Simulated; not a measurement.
# Gd2O2F2, a composed functional: a self-consistent calculation at fixed positions

Program: an electronic-structure code (development build), plane waves with its own PAW datasets. The cell is a known structure type with other elements put in, at an estimated volume. It was generated, and needn't be a real material.

## Input

Lengths are in Å, energies in eV and positions fractional. Keys for the starting density, mixing and convergence are left out.

```yaml
crystal:
  lattice:
    - [3.956105, 0.0, 0.0]
    - [-1.978052, 3.426088, 0.0]
    - [-1.978052, 1.142026, 6.579507]
  atoms:
    - { symbol: Gd, position: [0.242, 0.758, 0.726], spin: -7.0 }
    - { symbol: Gd, position: [0.758, 0.242, 0.274], spin: 7.0 }
    - { symbol: O, position: [0.37, 0.63, 0.11] }
    - { symbol: O, position: [0.63, 0.37, 0.89] }
    - { symbol: F, position: [0.122, 0.878, 0.366] }
    - { symbol: F, position: [0.878, 0.122, 0.634] }
kpoints:
  mp_grid: { grid: [3, 3, 2], shift: [0, 0, 0] }
magnetization:
  spin_polarized: true
scf:
  occupations: { method: methfessel_paxton, width: 0.1284 }
hamiltonian:
  pseudopotentials: { kind: paw }
  xc: { exchange: pbe, correlation: pbe, exx: { coeff: 0.194 } }
basis:
  ecutwfc: 420
```

## Result

The hybrid ran on the mesh above. Its free energy and density were then corrected to a 5×5×3 mesh, by adding the change that a PBE run showed between the two meshes.

- Free energy: -21426.3064 eV per cell, -3571.0511 eV per atom (its zero depends on the PAW datasets)
- Valence electrons: 62
- k-points at the start of the run: 8
- Spin: collinear
- Total spin moment of the cell: about 0.0 μB

Electrons near each atom are the smooth valence density's integral over a sphere (radii in Å: Gd 1.40, O 0.95, F 0.96). The spheres may overlap, only waves up to 11 Å⁻¹ are summed, and the values aren't ionic charges. The spin moments are the program's own, from other spheres that don't overlap.

| Atom | Electrons | Spin moment, μB |
|---|---|---|
| Gd 1 | 15.56 | -6.89 |
| Gd 2 | 15.56 | 6.89 |
| O 3 | 5.60 | -0.03 |
| O 4 | 5.60 | 0.03 |
| F 5 | 6.80 | 0.00 |
| F 6 | 6.80 | 0.00 |

Long-wave Fourier components of the smooth valence density, as its integral over the cell times exp(-iG·r), in electrons:

| h k l | d, Å | Re | Im |
|---|---|---|---|
| 0 0 1 | 6.580 | -4.33 | 0.00 |
| 0 1 0 | 3.376 | 2.75 | 0.00 |
| 1 -1 -1 | 3.376 | 2.75 | 0.00 |
| 1 0 0 | 3.376 | 2.75 | 0.00 |
| 0 0 2 | 3.290 | -20.9 | 0.00 |
| 0 1 1 | 3.237 | -22.1 | 0.00 |
| 1 0 -1 | 3.237 | -22.1 | 0.00 |
| 1 -1 0 | 3.237 | -22.1 | 0.00 |
| 0 1 -1 | 2.814 | -0.10 | 0.00 |
| 1 0 1 | 2.814 | -0.10 | 0.00 |
| 1 -1 -2 | 2.814 | -0.10 | 0.00 |
| 0 1 2 | 2.587 | 1.83 | 0.00 |
| 1 0 -2 | 2.587 | 1.83 | 0.00 |
| 1 -1 1 | 2.587 | 1.83 | 0.00 |

This state isn't known to be the ground state.
